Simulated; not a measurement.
# Pb2Br2O2H2, a composed functional: a self-consistent calculation at fixed positions

Program: an electronic-structure code (development build), plane waves with its own PAW datasets. The cell is a known structure type with other elements put in, at an estimated volume. It was generated, and needn't be a real material.

## Input

Lengths are in Å, energies in eV and positions fractional. Keys for the starting density, mixing and convergence are left out.

```yaml
crystal:
  lattice:
    - [0.0, 4.14923, 0.0]
    - [5.626733, -2.074615, 0.0]
    - [-2.197683, 2.074615, -6.660768]
  atoms:
    - { symbol: Pb, position: [0.1719, 0.103, 0.7592] }
    - { symbol: Pb, position: [0.8281, 0.897, 0.2408] }
    - { symbol: Br, position: [0.4332, 0.6754, 0.809] }
    - { symbol: Br, position: [0.5668, 0.3246, 0.191] }
    - { symbol: O, position: [0.198, 0.805, 0.409] }
    - { symbol: O, position: [0.802, 0.195, 0.591] }
    - { symbol: H, position: [0.108, 0.626, 0.41] }
    - { symbol: H, position: [0.892, 0.374, 0.59] }
kpoints:
  mp_grid: { grid: [5, 4, 3], shift: [0.5, 0.5, 0.0] }
magnetization:
  spin_polarized: false
scf:
  occupations: { method: fermi_dirac, width: 0.0234 }
  lower_state_search: "off"
hamiltonian:
  pseudopotentials: { kind: paw }
  xc: { exchange: { rpw86: 0.37, rpbe: 0.63 }, correlation: lda }
basis:
  ecutwfc: 420
```

## Result

- Free energy: -30961.8835 eV per cell, -3870.2354 eV per atom (its zero depends on the PAW datasets)
- Energy extrapolated to zero smearing: -30961.8835 eV per cell
- Valence electrons: 56
- k-points at the start of the run: 30
- Spin: not polarised

Electrons near each atom are the smooth valence density's integral over a sphere (radii in Å: Pb 1.40, Br 1.40, O 0.95, H 0.66). The spheres may overlap, only waves up to 11 Å⁻¹ are summed, and the values aren't ionic charges.

| Atom | Electrons |
|---|---|
| Pb 1 | 11.78 |
| Pb 2 | 11.78 |
| Br 3 | 6.12 |
| Br 4 | 6.12 |
| O 5 | 5.79 |
| O 6 | 5.79 |
| H 7 | 0.96 |
| H 8 | 0.96 |

Long-wave Fourier components of the smooth valence density, as the integral over the cell of the density times exp(-iG·r), in electrons:

| h k l | d, Å | Re | Im |
|---|---|---|---|
| 0 0 1 | 6.661 | -5.36 | 0.00 |
| 0 1 0 | 5.343 | 15.3 | 0.00 |
| 0 1 -1 | 5.003 | -13.4 | 0.00 |
| 1 0 0 | 3.833 | 5.29 | 0.00 |
| 1 -1 1 | 3.833 | 5.29 | 0.00 |
| 0 1 1 | 3.647 | 7.09 | 0.00 |
| 1 -1 0 | 3.607 | 7.25 | 0.00 |
| 1 0 1 | 3.607 | 7.25 | 0.00 |
| 0 1 -2 | 3.334 | 2.36 | 0.00 |
| 0 0 2 | 3.330 | -16.9 | 0.00 |
| 1 0 -1 | 3.096 | -15.5 | 0.00 |
| 1 -1 2 | 3.096 | -15.5 | 0.00 |
| 0 2 -1 | 2.801 | -14.8 | 0.00 |
| 1 1 0 | 2.781 | 10.4 | 0.00 |

This state isn't known to be the ground state.
